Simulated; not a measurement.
# NiZn, r2SCAN: a self-consistent calculation at fixed positions

Program: an electronic-structure code (development build), plane waves with its own PAW datasets. The cell matches entry 1523806 of the Crystallography Open Database, at 0.994 times its volume per atom.

## Input

Lengths are in Å, energies in eV and positions fractional. Keys for the starting density, mixing and convergence are left out.

```yaml
crystal:
  lattice:
    - [2.90205, 0.0, 0.0]
    - [0.0, 2.90205, 0.0]
    - [0.0, 0.0, 2.90205]
  atoms:
    - { symbol: Ni, position: [0.0, 0.0, 0.0] }
    - { symbol: Zn, position: [0.5, 0.5, 0.5] }
kpoints:
  mp_grid: { grid: [6, 6, 6], shift: [0.5, 0.5, 0.5] }
magnetization:
  spin_polarized: false
scf:
  occupations: { method: cold, width: 0.0427 }
  lower_state_search: "off"
hamiltonian:
  pseudopotentials: { kind: paw }
  xc: r2scan
basis:
  ecutwfc: 500
```

## Result

- Free energy: -9171.3602 eV per cell, -4585.6801 eV per atom (its zero depends on the PAW datasets)
- Energy extrapolated to zero smearing: -9171.3601 eV per cell
- Valence electrons: 30
- k-points at the start of the run: 10
- Spin: not polarised

Electrons near each atom are the smooth valence density's integral over a sphere (radii in Å: Ni 1.38, Zn 1.40). The spheres may overlap, only waves up to 11 Å⁻¹ are summed, and the values aren't ionic charges.

| Atom | Electrons |
|---|---|
| Ni 1 | 17.60 |
| Zn 2 | 11.45 |

Long-wave Fourier components of the smooth valence density, as its integral over the cell times exp(-iG·r), in electrons:

| h k l | d, Å | Re | Im |
|---|---|---|---|
| 0 0 1 | 2.902 | 5.14 | 0.00 |
| 0 1 0 | 2.902 | 5.14 | 0.00 |
| 1 0 0 | 2.902 | 5.14 | 0.00 |
| 0 1 1 | 2.052 | 17.2 | 0.00 |
| 0 1 -1 | 2.052 | 17.2 | 0.00 |
| 1 0 1 | 2.052 | 17.2 | 0.00 |
| 1 0 -1 | 2.052 | 17.2 | 0.00 |
| 1 1 0 | 2.052 | 17.2 | 0.00 |
| 1 -1 0 | 2.052 | 17.2 | 0.00 |
| 1 1 1 | 1.675 | 3.48 | 0.00 |
| 1 1 -1 | 1.675 | 3.48 | 0.00 |
| 1 -1 1 | 1.675 | 3.48 | 0.00 |
| 1 -1 -1 | 1.675 | 3.48 | 0.00 |
| 0 0 2 | 1.451 | 12.2 | 0.00 |

This state isn't known to be the ground state.
